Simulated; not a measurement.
# NiBe2Se4, HSE06: a self-consistent calculation at fixed positions

Program: an electronic-structure code (development build), plane waves with its own PAW datasets. The cell is a known structure type with other elements put in, then strained and with its atoms displaced. It was generated, and needn't be a real material.

## Input

Lengths are in Å, energies in eV and positions fractional. Keys for the starting density, mixing and convergence are left out.

```yaml
crystal:
  lattice:
    - [0.044265, 3.216575, 0.051651]
    - [2.952177, -1.568736, -0.046591]
    - [0.370891, -0.169619, -11.299938]
  atoms:
    - { symbol: Ni, position: [0.987872, 0.99303, 0.998065] }
    - { symbol: Be, position: [0.953958, 0.891364, 0.748275] }
    - { symbol: Be, position: [0.037286, 0.098161, 0.253912] }
    - { symbol: Se, position: [0.305416, 0.654891, 0.646222] }
    - { symbol: Se, position: [0.642114, 0.31366, 0.3604] }
    - { symbol: Se, position: [0.315228, 0.703502, 0.105192] }
    - { symbol: Se, position: [0.670755, 0.327837, 0.889978] }
kpoints:
  mp_grid: { grid: [5, 4, 1], shift: [0, 0, 0] }
magnetization:
  spin_polarized: false
scf:
  occupations: { method: fermi_dirac }
hamiltonian:
  pseudopotentials: { kind: paw }
  xc: hse06
basis:
  ecutwfc: 420
```

## Result

The hybrid ran on the mesh above. Its free energy and density were then corrected to a 6×6×2 mesh, by adding the change that a PBE run showed between the two meshes.

- Free energy: -27905.2879 eV per cell, -3986.4697 eV per atom (its zero depends on the PAW datasets)
- Valence electrons: 86
- k-points at the start of the run: 11
- Spin: not polarised

Electrons near each atom are the smooth valence density's integral over a sphere (radii in Å: Ni 1.38, Be 1.31, Se 1.40). The spheres may overlap, only waves up to 11 Å⁻¹ are summed, and the values aren't ionic charges.

| Atom | Electrons |
|---|---|
| Ni 1 | 18.77 |
| Be 2 | 2.31 |
| Be 3 | 2.17 |
| Se 4 | 15.13 |
| Se 5 | 15.09 |
| Se 6 | 15.50 |
| Se 7 | 15.44 |

Long-wave Fourier components of the smooth valence density, as its integral over the cell times exp(-iG·r), in electrons:

| h k l | d, Å | Re | Im |
|---|---|---|---|
| 0 0 1 | 11.293 | 22.3 | 0.99 |
| 0 0 2 | 5.646 | 13.5 | 0.88 |
| 0 0 3 | 3.764 | 26.5 | -1.36 |
| 0 1 0 | 2.971 | -4.16 | 0.42 |
| 0 1 1 | 2.902 | 10.4 | -0.40 |
| 1 0 0 | 2.861 | -5.29 | -1.10 |
| 0 1 -1 | 2.845 | 16.2 | 5.01 |
| 0 0 4 | 2.823 | -23.3 | 1.02 |
| 1 -1 0 | 2.795 | -10.7 | -2.29 |
| 1 0 -1 | 2.779 | 10.2 | -0.48 |
| 1 0 1 | 2.768 | 14.3 | 3.00 |
| 1 -1 -1 | 2.743 | 12.9 | -0.55 |
| 1 -1 1 | 2.684 | 5.46 | 0.12 |
| 0 1 2 | 2.674 | 48.1 | 0.85 |

This state isn't known to be the ground state.
